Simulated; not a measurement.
# Cs2O2Ni, PBE0: a self-consistent calculation at fixed positions

Program: an electronic-structure code (development build), plane waves with its own PAW datasets. The cell is a known structure type with other elements put in, then strained and with its atoms displaced. It was generated, and needn't be a real material.

## Input

Lengths are in Å, energies in eV and positions fractional. Keys for the starting density, mixing and convergence are left out.

```yaml
crystal:
  lattice:
    - [0.039165, 4.297997, -0.007217]
    - [4.351999, 0.039165, -0.020307]
    - [2.227621, 2.179968, -6.859469]
  atoms:
    - { symbol: Cs, position: [0.342313, 0.349206, 0.307381] }
    - { symbol: Cs, position: [0.65299, 0.651952, 0.686519] }
    - { symbol: O, position: [0.130742, 0.122511, 0.742868] }
    - { symbol: O, position: [0.871406, 0.873616, 0.259121] }
    - { symbol: Ni, position: [0.001952, 0.004187, 0.995556], spin: 2.0 }
kpoints:
  mp_grid: { grid: [3, 3, 2], shift: [0, 0, 0] }
magnetization:
  spin_polarized: true
scf:
  occupations: { method: cold, width: 0.1216 }
hamiltonian:
  pseudopotentials: { kind: paw }
  xc: pbe0
basis:
  ecutwfc: 420
```

## Result

The hybrid ran on the mesh above. Its free energy and density were then corrected to a 5×4×3 mesh, by adding the change that a PBE run showed between the two meshes.

- Free energy: -18322.8937 eV per cell, -3664.5787 eV per atom (its zero depends on the PAW datasets)
- Valence electrons: 48
- k-points at the start of the run: 10
- Spin: collinear
- Total spin moment of the cell: about 2.0 μB

Electrons near each atom are the smooth valence density's integral over a sphere (radii in Å: Cs 1.40, O 0.95, Ni 1.38). The spheres may overlap, only waves up to 11 Å⁻¹ are summed, and the values aren't ionic charges. The spin moments are the program's own, from other spheres that don't overlap.

| Atom | Electrons | Spin moment, μB |
|---|---|---|
| Cs 1 | 6.72 | 0.00 |
| Cs 2 | 6.72 | 0.00 |
| O 3 | 5.64 | 0.27 |
| O 4 | 5.60 | 0.25 |
| Ni 5 | 18.10 | 1.44 |

Long-wave Fourier components of the smooth valence density, as its integral over the cell times exp(-iG·r), in electrons:

| h k l | d, Å | Re | Im |
|---|---|---|---|
| 0 0 1 | 6.846 | 11.0 | 0.35 |
| 0 1 1 | 4.158 | 17.1 | -0.02 |
| 0 1 0 | 4.136 | 17.1 | -0.28 |
| 1 0 1 | 4.104 | 17.1 | -0.05 |
| 1 0 0 | 4.096 | 17.1 | -0.31 |
| 0 0 2 | 3.423 | -1.29 | 0.72 |
| 0 1 2 | 3.164 | 12.9 | 0.63 |
| 0 1 -1 | 3.135 | 13.1 | -1.01 |
| 1 0 2 | 3.134 | 13.0 | 1.07 |
| 1 0 -1 | 3.124 | 12.9 | -0.57 |
| 1 1 1 | 3.086 | 29.2 | 0.04 |
| 1 -1 0 | 3.030 | 28.8 | 0.13 |
| 1 1 2 | 2.822 | 10.3 | 0.13 |
| 1 1 0 | 2.804 | 10.9 | -0.53 |

This state isn't known to be the ground state.
